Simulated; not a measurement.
# Sb4Cu2Pd2, HSE06: a self-consistent calculation at fixed positions

Program: an electronic-structure code (development build), plane waves with its own PAW datasets. The cell is a known structure type with other elements put in, then strained and with its atoms displaced. It was generated, and needn't be a real material.

## Input

Lengths are in Å, energies in eV and positions fractional. Keys for the starting density, mixing and convergence are left out.

```yaml
crystal:
  lattice:
    - [4.00485, -0.001044, -0.015013]
    - [-0.001044, 4.076136, 0.038747]
    - [-0.03544, 0.091468, 9.450716]
  atoms:
    - { symbol: Sb, position: [0.320831, 0.198026, 0.672415] }
    - { symbol: Sb, position: [0.745084, 0.829942, 0.350532] }
    - { symbol: Cu, position: [0.799171, 0.27614, 0.002429] }
    - { symbol: Cu, position: [0.225127, 0.767921, 0.976527] }
    - { symbol: Pd, position: [0.318902, 0.287045, 0.256792] }
    - { symbol: Pd, position: [0.720382, 0.783241, 0.763778] }
    - { symbol: Sb, position: [0.783695, 0.254179, 0.495455] }
    - { symbol: Sb, position: [0.278331, 0.684349, 0.487781] }
kpoints:
  mp_grid: { grid: [3, 3, 1], shift: [0, 0, 0] }
magnetization:
  spin_polarized: false
scf:
  occupations: { method: fermi_dirac }
hamiltonian:
  pseudopotentials: { kind: paw }
  xc: hse06
basis:
  ecutwfc: 420
```

## Result

The hybrid ran on the mesh above. Its free energy and density were then corrected to a 5×5×2 mesh, by adding the change that a PBE run showed between the two meshes.

- Free energy: -53140.2084 eV per cell, -6642.5260 eV per atom (its zero depends on the PAW datasets)
- Valence electrons: 134
- k-points at the start of the run: 5
- Spin: not polarised

Electrons near each atom are the smooth valence density's integral over a sphere (radii in Å: Sb 1.40, Cu 1.40, Pd 1.40). The spheres may overlap, only waves up to 11 Å⁻¹ are summed, and the values aren't ionic charges.

| Atom | Electrons |
|---|---|
| Sb 1 | 13.53 |
| Sb 2 | 14.00 |
| Cu 3 | 18.11 |
| Cu 4 | 18.14 |
| Pd 5 | 17.34 |
| Pd 6 | 17.34 |
| Sb 7 | 14.03 |
| Sb 8 | 13.92 |

Long-wave Fourier components of the smooth valence density, as its integral over the cell times exp(-iG·r), in electrons:

| h k l | d, Å | Re | Im |
|---|---|---|---|
| 0 0 1 | 9.449 | -5.41 | 1.98 |
| 0 0 2 | 4.725 | 16.5 | 12.2 |
| 0 1 0 | 4.076 | 2.96 | -1.47 |
| 1 0 0 | 4.005 | -5.63 | 1.49 |
| 0 1 1 | 3.769 | -13.0 | 7.27 |
| 0 1 -1 | 3.716 | 11.8 | -3.64 |
| 1 0 -1 | 3.697 | 16.0 | -0.23 |
| 1 0 1 | 3.677 | 2.53 | -0.54 |
| 0 0 3 | 3.150 | 26.6 | -0.80 |
| 0 1 2 | 3.116 | -28.7 | 3.06 |
| 1 0 -2 | 3.066 | 27.4 | -1.32 |
| 0 1 -2 | 3.057 | 13.7 | -0.83 |
| 1 0 2 | 3.044 | 5.68 | 3.70 |
| 1 -1 0 | 2.857 | -8.48 | 5.12 |

This state isn't known to be the ground state.
